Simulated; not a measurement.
# Lu4Tl2Ag2S2, BLYP: a self-consistent calculation at fixed positions

Program: an electronic-structure code (development build), plane waves with its own PAW datasets. The cell is a known structure type with other elements put in, at an estimated volume. It was generated, and needn't be a real material.

## Input

Lengths are in Å, energies in eV and positions fractional. Keys for the starting density, mixing and convergence are left out.

```yaml
crystal:
  lattice:
    - [3.88173, 0.0, 0.0]
    - [1.940865, -6.701873, 0.0]
    - [0.0, 0.0, -8.625632]
  atoms:
    - { symbol: Lu, position: [0.34378, 0.31244, 0.43785] }
    - { symbol: Lu, position: [0.65622, 0.68756, 0.93785] }
    - { symbol: Lu, position: [0.65622, 0.68756, 0.56215] }
    - { symbol: Lu, position: [0.34378, 0.31244, 0.06215] }
    - { symbol: Tl, position: [0.29152, 0.41696, 0.75] }
    - { symbol: Tl, position: [0.70848, 0.58304, 0.25] }
    - { symbol: Ag, position: [0.0, 0.0, 0.5] }
    - { symbol: Ag, position: [0.0, 0.0, 0.0] }
    - { symbol: S, position: [0.91903, 0.16194, 0.75] }
    - { symbol: S, position: [0.08097, 0.83806, 0.25] }
kpoints:
  mp_grid: { grid: [5, 3, 2], shift: [0.0, 0.5, 0.5] }
magnetization:
  spin_polarized: false
scf:
  occupations: { method: fermi_dirac }
  lower_state_search: "off"
hamiltonian:
  pseudopotentials: { kind: paw }
  xc: blyp
total_charge: -1
basis:
  ecutwfc: 420
```

## Result

- Free energy: -98973.6037 eV per cell, -9897.3604 eV per atom (its zero depends on the PAW datasets)
- Energy extrapolated to zero smearing: -98973.4827 eV per cell
- Valence electrons: 177
- k-points at the start of the run: 8
- Spin: not polarised

Electrons near each atom are the smooth valence density's integral over a sphere (radii in Å: Lu 1.40, Tl 1.40, Ag 1.40, S 1.32). The spheres may overlap, only waves up to 11 Å⁻¹ are summed, and the values aren't ionic charges.

| Atom | Electrons |
|---|---|
| Lu 1 | 23.07 |
| Lu 2 | 23.07 |
| Lu 3 | 23.07 |
| Lu 4 | 23.07 |
| Tl 5 | 11.75 |
| Tl 6 | 11.75 |
| Ag 7 | 18.36 |
| Ag 8 | 18.36 |
| S 9 | 5.45 |
| S 10 | 5.45 |

Long-wave Fourier components of the smooth valence density, as its integral over the cell times exp(-iG·r), in electrons:

| h k l | d, Å | Re | Im |
|---|---|---|---|
| 0 1 0 | 6.702 | -14.4 | 0.00 |
| 0 1 1 | 5.292 | -12.3 | 0.00 |
| 0 1 -1 | 5.292 | 12.3 | 0.00 |
| 0 0 2 | 4.313 | 61.8 | 0.00 |
| 1 0 0 | 3.728 | -12.0 | 0.00 |
| 1 1 0 | 3.728 | -12.0 | 0.00 |
| 0 1 2 | 3.627 | 18.5 | 0.00 |
| 0 1 -2 | 3.627 | 18.5 | 0.00 |
| 1 0 1 | 3.422 | -11.1 | 0.00 |
| 1 0 -1 | 3.422 | 11.1 | 0.00 |
| 1 1 1 | 3.422 | 11.1 | 0.00 |
| 1 1 -1 | 3.422 | -11.1 | 0.00 |
| 0 2 0 | 3.351 | -19.1 | 0.00 |
| 0 2 1 | 3.123 | 11.5 | 0.00 |

This state isn't known to be the ground state.
